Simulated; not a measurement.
# Cd2Se2, r2SCAN: a self-consistent calculation at fixed positions

Program: an electronic-structure code (development build), plane waves with its own PAW datasets. The cell matches entry 9008863 of the Crystallography Open Database, at 0.971 times its volume per atom.

## Input

Lengths are in Å, energies in eV and positions fractional. Keys for the starting density, mixing and convergence are left out.

```yaml
crystal:
  lattice:
    - [4.25844592, 0.0, 0.0]
    - [-2.12922296, 3.6879231, 0.0]
    - [0.0, 0.0, 6.95216055]
  atoms:
    - { symbol: Cd, position: [0.33333, 0.66667, 0.0] }
    - { symbol: Cd, position: [0.66666, 0.33333, 0.5] }
    - { symbol: Se, position: [0.33333, 0.66667, 0.385] }
    - { symbol: Se, position: [0.66666, 0.33333, 0.885] }
kpoints:
  mp_grid: { grid: [5, 5, 3], shift: [0.0, 0.0, 0.5] }
magnetization:
  spin_polarized: false
scf:
  occupations: { method: fermi_dirac }
  lower_state_search: "off"
hamiltonian:
  pseudopotentials: { kind: paw }
  xc: r2scan
basis:
  ecutwfc: 500
```

## Result

- Free energy: -27495.5832 eV per cell, -6873.8958 eV per atom (its zero depends on the PAW datasets)
- Energy extrapolated to zero smearing: -27495.5832 eV per cell
- Valence electrons: 72
- k-points at the start of the run: 10
- Spin: not polarised

Electrons near each atom are the smooth valence density's integral over a sphere (radii in Å: Cd 1.40, Se 1.40). The spheres may overlap, only waves up to 11 Å⁻¹ are summed, and the values aren't ionic charges.

| Atom | Electrons |
|---|---|
| Cd 1 | 18.80 |
| Cd 2 | 18.80 |
| Se 3 | 15.18 |
| Se 4 | 15.18 |

Long-wave Fourier components of the smooth valence density, as its integral over the cell times exp(-iG·r), in electrons:

| h k l | d, Å | Re | Im |
|---|---|---|---|
| 0 1 0 | 3.688 | -27.4 | 0.00 |
| 1 0 0 | 3.688 | -27.4 | 0.00 |
| 1 -1 0 | 3.688 | -27.4 | 0.00 |
| 0 0 2 | 3.476 | 32.3 | 23.7 |
| 0 1 1 | 3.258 | 13.2 | 9.57 |
| 0 1 -1 | 3.258 | -13.2 | 9.57 |
| 1 0 1 | 3.258 | -13.2 | -9.57 |
| 1 0 -1 | 3.258 | 13.2 | -9.57 |
| 1 -1 1 | 3.258 | 13.2 | 9.57 |
| 1 -1 -1 | 3.258 | -13.2 | 9.57 |
| 0 1 2 | 2.530 | -13.1 | -9.54 |
| 0 1 -2 | 2.530 | -13.1 | 9.54 |
| 1 0 2 | 2.530 | -13.1 | -9.54 |
| 1 0 -2 | 2.530 | -13.1 | 9.54 |

This state isn't known to be the ground state.
